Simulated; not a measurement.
# Cu4Cd2Mg2S8, PBE: a self-consistent calculation at fixed positions

Program: an electronic-structure code (development build), plane waves with its own PAW datasets. The cell is a known structure type with other elements put in, then strained and with its atoms displaced. It was generated, and needn't be a real material.

## Input

Lengths are in Å, energies in eV and positions fractional. Keys for the starting density, mixing and convergence are left out.

```yaml
crystal:
  lattice:
    - [7.83816, -0.27439, 0.1276]
    - [-0.233937, 6.307125, -0.148127]
    - [0.10425, -0.141948, 6.485687]
  atoms:
    - { symbol: Cu, position: [0.248295, 0.188245, 0.492526] }
    - { symbol: Cu, position: [0.257821, 0.824152, 0.980575] }
    - { symbol: Cu, position: [0.745992, 0.177614, 0.489978] }
    - { symbol: Cu, position: [0.746107, 0.815219, 0.988909] }
    - { symbol: Cd, position: [0.008078, 0.33092, 0.01356] }
    - { symbol: Cd, position: [0.498683, 0.688428, 0.500134] }
    - { symbol: Mg, position: [0.00819, 0.654209, 0.489311] }
    - { symbol: Mg, position: [0.511338, 0.34416, 0.017292] }
    - { symbol: S, position: [0.221264, 0.14664, 0.121102] }
    - { symbol: S, position: [0.268382, 0.848539, 0.613646] }
    - { symbol: S, position: [0.766842, 0.171157, 0.115533] }
    - { symbol: S, position: [0.738987, 0.839879, 0.631811] }
    - { symbol: S, position: [0.006867, 0.311303, 0.652142] }
    - { symbol: S, position: [0.504105, 0.699562, 0.158538] }
    - { symbol: S, position: [0.004344, 0.636544, 0.108297] }
    - { symbol: S, position: [0.514994, 0.379992, 0.603733] }
kpoints:
  mp_grid: { grid: [3, 3, 3], shift: [0.5, 0.0, 0.5] }
magnetization:
  spin_polarized: false
scf:
  occupations: { method: fermi_dirac }
  lower_state_search: "off"
hamiltonian:
  pseudopotentials: { kind: paw }
  xc: pbe
basis:
  ecutwfc: 420
```

## Result

- Free energy: -54075.6804 eV per cell, -3379.7300 eV per atom (its zero depends on the PAW datasets)
- Energy extrapolated to zero smearing: -54075.5009 eV per cell
- Valence electrons: 184
- k-points at the start of the run: 14
- Spin: not polarised

Electrons near each atom are the smooth valence density's integral over a sphere (radii in Å: Cu 1.40, Cd 1.40, Mg 1.40, S 1.32). The spheres may overlap, only waves up to 11 Å⁻¹ are summed, and the values aren't ionic charges.

| Atom | Electrons |
|---|---|
| Cu 1 | 18.48 |
| Cu 2 | 18.52 |
| Cu 3 | 18.44 |
| Cu 4 | 18.53 |
| Cd 5 | 19.73 |
| Cd 6 | 19.66 |
| Mg 7 | 9.02 |
| Mg 8 | 8.96 |
| S 9 | 5.50 |
| S 10 | 5.53 |
| S 11 | 5.55 |
| S 12 | 5.49 |
| S 13 | 5.45 |
| S 14 | 5.55 |
| S 15 | 5.80 |
| S 16 | 5.58 |

Long-wave Fourier components of the smooth valence density, as its integral over the cell times exp(-iG·r), in electrons:

| h k l | d, Å | Re | Im |
|---|---|---|---|
| 1 0 0 | 7.820 | -1.04 | -0.57 |
| 0 0 1 | 6.478 | -0.29 | -1.68 |
| 0 1 0 | 6.291 | 4.58 | 1.06 |
| 1 -1 0 | 5.081 | -2.01 | 20.9 |
| 1 0 1 | 5.064 | 20.3 | -0.07 |
| 1 0 -1 | 4.917 | 18.9 | 1.41 |
| 1 1 0 | 4.740 | -2.56 | -21.1 |
| 0 1 -1 | 4.615 | 4.63 | 14.3 |
| 0 1 1 | 4.418 | -6.12 | 18.3 |
| 1 -1 1 | 4.108 | -6.17 | -0.62 |
| 2 0 0 | 3.910 | -17.1 | -5.25 |
| 1 -1 -1 | 3.896 | -6.55 | -2.10 |
| 1 1 -1 | 3.853 | -7.75 | -2.95 |
| 1 1 1 | 3.799 | -7.06 | -1.27 |

This state isn't known to be the ground state.
